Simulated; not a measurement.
# Sc2Ge2Au2, r2SCAN: a self-consistent calculation at fixed positions

Program: an electronic-structure code (development build), plane waves with its own PAW datasets. The cell is a known structure type with other elements put in, at an estimated volume, with no exact symmetry. It was generated, and needn't be a real material.

## Input

Lengths are in Å, energies in eV and positions fractional. Keys for the starting density, mixing and convergence are left out.

```yaml
crystal:
  lattice:
    - [2.19507803, 3.77923536, 0.00310948]
    - [-2.19638498, 3.77999014, 0.01913857]
    - [-0.02546976, 0.02041077, 6.92581839]
  atoms:
    - { symbol: Sc, position: [0.992707, 0.972997, 0.992797] }
    - { symbol: Sc, position: [0.004989, 0.981169, 0.479878] }
    - { symbol: Ge, position: [0.354961, 0.326712, 0.303344] }
    - { symbol: Ge, position: [0.718778, 0.644535, 0.824103] }
    - { symbol: Au, position: [0.318788, 0.309395, 0.726203] }
    - { symbol: Au, position: [0.662717, 0.693485, 0.239606] }
kpoints:
  mp_grid: { grid: [5, 5, 3], shift: [0.5, 0.0, 0.0] }
magnetization:
  spin_polarized: false
scf:
  occupations: { method: fermi_dirac }
  lower_state_search: "off"
hamiltonian:
  pseudopotentials: { kind: paw }
  xc: r2scan
basis:
  ecutwfc: 500
```

## Result

- Free energy: -39217.9680 eV per cell, -6536.3280 eV per atom (its zero depends on the PAW datasets)
- Energy extrapolated to zero smearing: -39217.9511 eV per cell
- Valence electrons: 88
- k-points at the start of the run: 38
- Spin: not polarised

Electrons near each atom are the smooth valence density's integral over a sphere (radii in Å: Sc 1.40, Ge 1.40, Au 1.40). The spheres may overlap, only waves up to 11 Å⁻¹ are summed, and the values aren't ionic charges.

| Atom | Electrons |
|---|---|
| Sc 1 | 9.49 |
| Sc 2 | 9.41 |
| Ge 3 | 13.23 |
| Ge 4 | 13.24 |
| Au 5 | 18.02 |
| Au 6 | 18.09 |

Long-wave Fourier components of the smooth valence density, as the integral over the cell of the density times exp(-iG·r), in electrons:

| h k l | d, Å | Re | Im |
|---|---|---|---|
| 0 0 1 | 6.926 | 0.17 | -1.55 |
| 0 1 0 | 3.798 | -6.95 | 1.20 |
| 1 0 0 | 3.797 | -7.01 | 1.44 |
| 1 1 0 | 3.780 | -15.2 | 3.03 |
| 0 0 2 | 3.463 | -26.2 | 11.8 |
| 0 1 1 | 3.343 | 7.15 | 7.70 |
| 1 0 -1 | 3.334 | -4.05 | 5.26 |
| 1 1 1 | 3.326 | -4.23 | -11.1 |
| 1 0 1 | 3.325 | 7.25 | 15.1 |
| 0 1 -1 | 3.317 | -8.77 | 11.4 |
| 1 1 -1 | 3.309 | 2.40 | -4.33 |
| 0 1 2 | 2.571 | 21.4 | -0.42 |
| 1 0 -2 | 2.563 | 29.1 | 1.61 |
| 1 1 2 | 2.561 | 30.6 | -1.98 |

This state isn't known to be the ground state.
